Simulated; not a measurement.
# Rh4Pr2Cu2O4H4, a composed functional: a self-consistent calculation at fixed positions

Program: an electronic-structure code (development build), plane waves with its own PAW datasets. The cell is a stack of two films. It was generated, and needn't be a real material.

## Input

Lengths are in Å, energies in eV and positions fractional. Keys for the starting density, mixing and convergence are left out.

```yaml
crystal:
  lattice:
    - [7.00275, -0.132351, 0.028854]
    - [-0.097042, 5.421219, 0.210697]
    - [0.020793, 0.207078, 5.231478]
  atoms:
    - { symbol: Rh, position: [0.418952, 0.38648, 0.378718] }
    - { symbol: Rh, position: [0.397984, 0.900667, 0.404614] }
    - { symbol: Rh, position: [0.659686, 0.671534, 0.136576] }
    - { symbol: Rh, position: [0.153578, 0.162069, 0.141275] }
    - { symbol: Pr, position: [0.763794, 0.145357, 0.416225] }
    - { symbol: Pr, position: [0.020396, 0.642682, 0.397661] }
    - { symbol: Cu, position: [0.70459, 0.932653, 0.788845] }
    - { symbol: Cu, position: [0.409797, 0.417071, 0.737475] }
    - { symbol: O, position: [0.999835, 0.921528, 0.83495] }
    - { symbol: O, position: [0.149547, 0.426081, 0.691158] }
    - { symbol: O, position: [0.437163, 0.977771, 0.721573] }
    - { symbol: O, position: [0.676063, 0.459093, 0.823162] }
    - { symbol: H, position: [0.066958, 0.75688, 0.781114] }
    - { symbol: H, position: [0.072014, 0.276285, 0.755531] }
    - { symbol: H, position: [0.3097, 0.989863, 0.853303] }
    - { symbol: H, position: [0.8208, 0.484609, 0.667951] }
kpoints:
  mp_grid: { grid: [3, 4, 4], shift: [0.5, 0.0, 0.0] }
magnetization:
  spin_polarized: false
scf:
  occupations: { method: fermi_dirac }
  lower_state_search: "off"
hamiltonian:
  pseudopotentials: { kind: paw }
  xc: { exchange: { rpw86: 0.25, rpbe: 0.75 }, correlation: pbe }
basis:
  ecutwfc: 420
```

## Result

- Free energy: -55195.9740 eV per cell, -3449.7484 eV per atom (its zero depends on the PAW datasets)
- Energy extrapolated to zero smearing: -55195.5421 eV per cell
- Valence electrons: 160
- k-points at the start of the run: 26
- Spin: not polarised

Electrons near each atom are the smooth valence density's integral over a sphere (radii in Å: Rh 1.40, Pr 1.40, Cu 1.40, O 0.95, H 0.66). The spheres may overlap, only waves up to 11 Å⁻¹ are summed, and the values aren't ionic charges.

| Atom | Electrons |
|---|---|
| Rh 1 | 16.98 |
| Rh 2 | 16.79 |
| Rh 3 | 16.43 |
| Rh 4 | 16.19 |
| Pr 5 | 10.77 |
| Pr 6 | 10.72 |
| Cu 7 | 19.24 |
| Cu 8 | 20.00 |
| O 9 | 5.68 |
| O 10 | 5.91 |
| O 11 | 5.87 |
| O 12 | 5.60 |
| H 13 | 0.85 |
| H 14 | 0.99 |
| H 15 | 0.74 |
| H 16 | 0.69 |

Long-wave Fourier components of the smooth valence density, as its integral over the cell times exp(-iG·r), in electrons:

| h k l | d, Å | Re | Im |
|---|---|---|---|
| 1 0 0 | 6.999 | -31.1 | -1.88 |
| 0 1 0 | 5.406 | 2.07 | -2.74 |
| 0 0 1 | 5.219 | -14.4 | 5.66 |
| 1 -1 0 | 4.358 | 32.3 | 10.6 |
| 1 0 1 | 4.205 | 1.51 | 4.99 |
| 1 1 0 | 4.203 | -13.4 | 11.3 |
| 1 0 -1 | 4.164 | 21.0 | 20.9 |
| 0 1 1 | 3.912 | 5.97 | 5.52 |
| 0 1 -1 | 3.615 | 3.67 | 3.48 |
| 2 0 0 | 3.499 | -2.47 | -0.36 |
| 1 -1 -1 | 3.443 | 40.3 | -0.22 |
| 1 1 1 | 3.387 | -37.9 | -16.7 |
| 1 -1 1 | 3.255 | 13.9 | 3.22 |
| 1 1 -1 | 3.171 | 25.4 | -19.5 |

This state isn't known to be the ground state.
